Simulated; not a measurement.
# Mn3ZnN, ωPBEh: a self-consistent calculation at fixed positions

Program: an electronic-structure code (development build), plane waves with its own PAW datasets. The cell is strained, with displaced atoms. It was generated, and needn't be a real material.

## Input

Lengths are in Å, energies in eV and positions fractional. Keys for the starting density, mixing and convergence are left out.

```yaml
crystal:
  lattice:
    - [3.935001, 0.032738, -0.122243]
    - [0.032738, 3.77714, 0.022295]
    - [-0.122243, 0.022295, 4.053921]
  atoms:
    - { symbol: Mn, position: [0.006044, 0.507003, 0.493913], spin: 4.5 }
    - { symbol: Mn, position: [0.495638, 0.001538, 0.492032], spin: -4.5 }
    - { symbol: Mn, position: [0.491601, 0.496081, 0.998348], spin: 4.5 }
    - { symbol: Zn, position: [0.014629, 0.000472, 0.996512], spin: 0.0 }
    - { symbol: "N", position: [0.491937, 0.504206, 0.48918], spin: 0.0 }
kpoints:
  mp_grid: { grid: [5, 5, 5], shift: [0, 0, 0] }
magnetization:
  spin_polarized: true
scf:
  occupations: { method: gaussian, width: 0.0823 }
hamiltonian:
  pseudopotentials: { kind: paw }
  xc: wpbeh
basis:
  ecutwfc: 420
```

## Result

- Free energy: -15399.9432 eV per cell, -3079.9886 eV per atom (its zero depends on the PAW datasets)
- Energy extrapolated to zero smearing: -15399.9401 eV per cell
- Valence electrons: 62
- k-points at the start of the run: 63
- Spin: collinear
- Total spin moment of the cell: about 4.0 μB

Electrons near each atom are the smooth valence density's integral over a sphere (radii in Å: Mn 1.40, Zn 1.40, N 1.02). The spheres may overlap, only waves up to 11 Å⁻¹ are summed, and the values aren't ionic charges. The spin moments are the program's own, from other spheres that don't overlap.

| Atom | Electrons | Spin moment, μB |
|---|---|---|
| Mn 1 | 14.80 | 3.33 |
| Mn 2 | 15.05 | -3.13 |
| Mn 3 | 14.66 | 3.45 |
| Zn 4 | 11.51 | -0.08 |
| N 5 | 5.28 | -0.04 |

Long-wave Fourier components of the smooth valence density, as its integral over the cell times exp(-iG·r), in electrons:

| h k l | d, Å | Re | Im |
|---|---|---|---|
| 0 0 1 | 4.048 | -6.28 | -1.00 |
| 1 0 0 | 3.929 | -6.24 | -2.51 |
| 0 1 0 | 3.776 | -6.02 | 0.19 |
| 1 0 -1 | 2.910 | 1.43 | -0.89 |
| 0 1 1 | 2.778 | 1.43 | -0.51 |
| 1 1 0 | 2.747 | 1.37 | 0.71 |
| 0 1 -1 | 2.745 | 1.37 | -0.86 |
| 1 0 1 | 2.737 | 1.33 | -0.04 |
| 1 -1 0 | 2.699 | 1.34 | -0.60 |
| 1 1 -1 | 2.310 | 30.0 | -1.45 |
| 1 -1 -1 | 2.300 | 30.0 | -1.05 |
| 1 1 1 | 2.238 | 29.4 | 0.18 |
| 1 -1 1 | 2.195 | 28.9 | 0.56 |
| 0 0 2 | 2.024 | 31.4 | 2.08 |

This state isn't known to be the ground state.
